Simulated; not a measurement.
# CoSnF6, PBE: a self-consistent calculation at fixed positions

Program: an electronic-structure code (development build), plane waves with its own PAW datasets. The cell is a known structure type with other elements put in, then strained and with its atoms displaced. It was generated, and needn't be a real material.

## Input

Lengths are in Å, energies in eV and positions fractional. Keys for the starting density, mixing and convergence are left out.

```yaml
crystal:
  lattice:
    - [2.528115, 4.369893, 0.056103]
    - [-2.676337, 4.455469, 0.100646]
    - [-2.666594, 1.594264, 4.682606]
  atoms:
    - { symbol: Co, position: [0.483821, 0.988279, 0.467454] }
    - { symbol: Sn, position: [0.9042, 0.064325, 0.931607] }
    - { symbol: F, position: [0.392623, 0.63746, 0.224364] }
    - { symbol: F, position: [0.023415, 0.139406, 0.26606] }
    - { symbol: F, position: [0.769207, 0.760274, 0.255626] }
    - { symbol: F, position: [0.578891, 0.401489, 0.803649] }
    - { symbol: F, position: [0.970254, 0.831823, 0.75757] }
    - { symbol: F, position: [0.184041, 0.222421, 0.760683] }
kpoints:
  mp_grid: { grid: [4, 5, 4], shift: [0.0, 0.5, 0.5] }
magnetization:
  spin_polarized: false
scf:
  occupations: { method: fermi_dirac }
  lower_state_search: "off"
hamiltonian:
  pseudopotentials: { kind: paw }
  xc: pbe
basis:
  ecutwfc: 420
```

## Result

- Free energy: -15991.5561 eV per cell, -1998.9445 eV per atom (its zero depends on the PAW datasets)
- Energy extrapolated to zero smearing: -15991.3733 eV per cell
- Valence electrons: 73
- k-points at the start of the run: 40
- Spin: not polarised

Electrons near each atom are the smooth valence density's integral over a sphere (radii in Å: Co 1.39, Sn 1.40, F 0.96). The spheres may overlap, only waves up to 11 Å⁻¹ are summed, and the values aren't ionic charges.

| Atom | Electrons |
|---|---|
| Co 1 | 15.61 |
| Sn 2 | 14.54 |
| F 3 | 6.62 |
| F 4 | 6.63 |
| F 5 | 6.66 |
| F 6 | 7.16 |
| F 7 | 6.77 |
| F 8 | 6.70 |

Long-wave Fourier components of the smooth valence density, as the integral over the cell of the density times exp(-iG·r), in electrons:

| h k l | d, Å | Re | Im |
|---|---|---|---|
| 0 0 1 | 4.632 | -1.65 | 0.99 |
| 0 1 1 | 4.362 | 4.29 | -4.97 |
| 1 0 0 | 4.214 | -0.52 | 3.85 |
| 1 1 0 | 4.161 | 2.13 | -2.67 |
| 1 1 1 | 3.782 | 14.6 | 10.5 |
| 0 1 0 | 3.749 | 21.5 | -0.85 |
| 1 0 -1 | 3.722 | 16.8 | -1.27 |
| 0 1 2 | 2.804 | 20.8 | 6.35 |
| 1 0 1 | 2.735 | 15.4 | 11.1 |
| 1 1 -1 | 2.684 | 28.0 | -1.20 |
| 1 -1 -1 | 2.601 | 3.17 | -0.66 |
| 1 2 1 | 2.596 | 6.13 | 2.35 |
| 2 1 0 | 2.524 | 3.77 | 5.91 |
| 1 1 2 | 2.389 | -9.43 | 2.56 |

This state isn't known to be the ground state. Spin polarisation was switched off, and a magnetic state may lie much lower.
